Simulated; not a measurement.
# P2Sr2Se2Cu2, a composed functional: a self-consistent calculation at fixed positions

Program: an electronic-structure code (development build), plane waves with its own PAW datasets. The cell is a known structure type with other elements put in, then strained and with its atoms displaced. It was generated, and needn't be a real material.

## Input

Lengths are in Å, energies in eV and positions fractional. Keys for the starting density, mixing and convergence are left out.

```yaml
crystal:
  lattice:
    - [4.283101, -0.007848, -0.064009]
    - [-0.007848, 4.046269, -0.012114]
    - [-0.139299, -0.026362, 9.709359]
  atoms:
    - { symbol: P, position: [0.238917, 0.752711, 0.500442] }
    - { symbol: P, position: [0.77441, 0.260173, 0.492916] }
    - { symbol: Sr, position: [0.262999, 0.246273, 0.158444] }
    - { symbol: Sr, position: [0.751582, 0.755438, 0.834371] }
    - { symbol: Se, position: [0.249005, 0.239853, 0.671582] }
    - { symbol: Se, position: [0.741331, 0.755852, 0.329159] }
    - { symbol: Cu, position: [0.274648, 0.732507, 0.00634] }
    - { symbol: Cu, position: [0.754267, 0.235566, 0.011476] }
kpoints:
  mp_grid: { grid: [3, 3, 1], shift: [0, 0, 0] }
magnetization:
  spin_polarized: false
scf:
  occupations: { method: gaussian, width: 0.1313 }
hamiltonian:
  pseudopotentials: { kind: paw }
  xc:
    exchange: pbe
    correlation: pbe
    exx: { coeff: 0.477, omega: 0.121 }
basis:
  ecutwfc: 420
```

## Result

The hybrid ran on the mesh above. Its free energy and density were then corrected to a 4×5×2 mesh, by adding the change that a PBE run showed between the two meshes.

- Free energy: -32796.5109 eV per cell, -4099.5639 eV per atom (its zero depends on the PAW datasets)
- Valence electrons: 100
- k-points at the start of the run: 5
- Spin: not polarised

Electrons near each atom are the smooth valence density's integral over a sphere (radii in Å: P 1.39, Sr 1.40, Se 1.40, Cu 1.40). The spheres may overlap, only waves up to 11 Å⁻¹ are summed, and the values aren't ionic charges.

| Atom | Electrons |
|---|---|
| P 1 | 4.12 |
| P 2 | 4.14 |
| Sr 3 | 8.30 |
| Sr 4 | 8.18 |
| Se 5 | 15.01 |
| Se 6 | 15.03 |
| Cu 7 | 18.65 |
| Cu 8 | 18.63 |

Long-wave Fourier components of the smooth valence density, as its integral over the cell times exp(-iG·r), in electrons:

| h k l | d, Å | Re | Im |
|---|---|---|---|
| 0 0 1 | 9.706 | 22.9 | -2.00 |
| 0 0 2 | 4.853 | 19.3 | -3.75 |
| 1 0 0 | 4.282 | -2.53 | 0.16 |
| 0 1 0 | 4.046 | 1.19 | -0.03 |
| 1 0 -1 | 3.961 | -15.2 | -1.27 |
| 1 0 1 | 3.876 | 9.89 | 1.10 |
| 0 1 -1 | 3.742 | -11.9 | -0.60 |
| 0 1 1 | 3.727 | 10.7 | 0.06 |
| 1 0 -2 | 3.258 | 26.2 | -0.28 |
| 0 0 3 | 3.235 | 38.7 | -6.12 |
| 1 0 2 | 3.165 | -27.6 | -0.23 |
| 0 1 -2 | 3.117 | 26.7 | 0.05 |
| 0 1 2 | 3.099 | -28.9 | -0.47 |
| 1 -1 0 | 2.947 | -1.19 | 5.49 |

This state isn't known to be the ground state.
